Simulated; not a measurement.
# Ta4Te7AsCo4, r2SCAN: a self-consistent calculation at fixed positions

Program: an electronic-structure code (development build), plane waves with its own PAW datasets. The cell is a crystal's, with a point defect. It was generated, and needn't be a real material.

## Input

Lengths are in Å, energies in eV and positions fractional. Keys for the starting density, mixing and convergence are left out.

```yaml
crystal:
  lattice:
    - [8.194284, -0.000807, -0.003902]
    - [-0.00062, 6.302088, -0.000679]
    - [-3.534409, -0.000406, 7.000817]
  atoms:
    - { symbol: Ta, position: [0.497635, 0.49456, 0.200036] }
    - { symbol: Ta, position: [0.511329, 0.012413, 0.302992] }
    - { symbol: Ta, position: [0.509203, 0.519425, 0.789411] }
    - { symbol: Ta, position: [0.479539, 0.006645, 0.69651] }
    - { symbol: Te, position: [0.180122, 0.739815, 0.087768] }
    - { symbol: Te, position: [0.815918, 0.246764, 0.410845] }
    - { symbol: Te, position: [0.814014, 0.248097, 0.900482] }
    - { symbol: Te, position: [0.192273, 0.751655, 0.588286] }
    - { symbol: Te, position: [0.722933, 0.741254, 0.632861] }
    - { symbol: Te, position: [0.281436, 0.237933, 0.866587] }
    - { symbol: As, position: [0.274155, 0.258419, 0.347333] }
    - { symbol: Te, position: [0.71721, 0.755934, 0.127971] }
    - { symbol: Co, position: [0.400145, 0.663379, 0.448293] }
    - { symbol: Co, position: [0.612774, 0.126507, 0.066025] }
    - { symbol: Co, position: [0.588756, 0.36064, 0.535234] }
    - { symbol: Co, position: [0.388994, 0.838082, 0.956992] }
kpoints:
  mp_grid: { grid: [3, 3, 3], shift: [0.0, 0.0, 0.0] }
magnetization:
  spin_polarized: false
scf:
  occupations: { method: fermi_dirac, width: 0.0664 }
  lower_state_search: "off"
hamiltonian:
  pseudopotentials: { kind: paw }
  xc: r2scan
basis:
  ecutwfc: 500
```

## Result

- Free energy: -114135.2534 eV per cell, -7133.4533 eV per atom (its zero depends on the PAW datasets)
- Energy extrapolated to zero smearing: -114135.1566 eV per cell
- Valence electrons: 247
- k-points at the start of the run: 14
- Spin: not polarised

Electrons near each atom are the smooth valence density's integral over a sphere (radii in Å: Ta 1.40, Te 1.40, As 1.40, Co 1.39). The spheres may overlap, only waves up to 11 Å⁻¹ are summed, and the values aren't ionic charges.

| Atom | Electrons |
|---|---|
| Ta 1 | 11.23 |
| Ta 2 | 11.24 |
| Ta 3 | 11.24 |
| Ta 4 | 11.16 |
| Te 5 | 14.22 |
| Te 6 | 14.27 |
| Te 7 | 14.17 |
| Te 8 | 14.31 |
| Te 9 | 14.26 |
| Te 10 | 14.23 |
| As 11 | 14.04 |
| Te 12 | 14.33 |
| Co 13 | 17.23 |
| Co 14 | 17.20 |
| Co 15 | 17.20 |
| Co 16 | 17.21 |

Long-wave Fourier components of the smooth valence density, as its integral over the cell times exp(-iG·r), in electrons:

| h k l | d, Å | Re | Im |
|---|---|---|---|
| 1 0 0 | 7.313 | -84.2 | -0.60 |
| 0 0 1 | 6.999 | -0.43 | -3.20 |
| 1 0 -1 | 6.822 | 1.39 | -3.01 |
| 0 1 0 | 6.302 | 0.91 | 3.54 |
| 1 -1 0 | 4.775 | -25.4 | 3.28 |
| 1 1 0 | 4.773 | 25.9 | -1.75 |
| 0 1 -1 | 4.684 | 26.6 | 2.76 |
| 0 1 1 | 4.683 | 19.6 | 0.73 |
| 1 -1 -1 | 4.629 | -24.5 | 1.65 |
| 1 1 -1 | 4.629 | -30.7 | 0.05 |
| 1 0 1 | 4.198 | 3.96 | 1.89 |
| 2 0 -1 | 4.084 | -0.03 | -0.65 |
| 1 0 -2 | 3.919 | -25.0 | -1.69 |
| 2 0 0 | 3.657 | -24.5 | 0.71 |

This state isn't known to be the ground state.
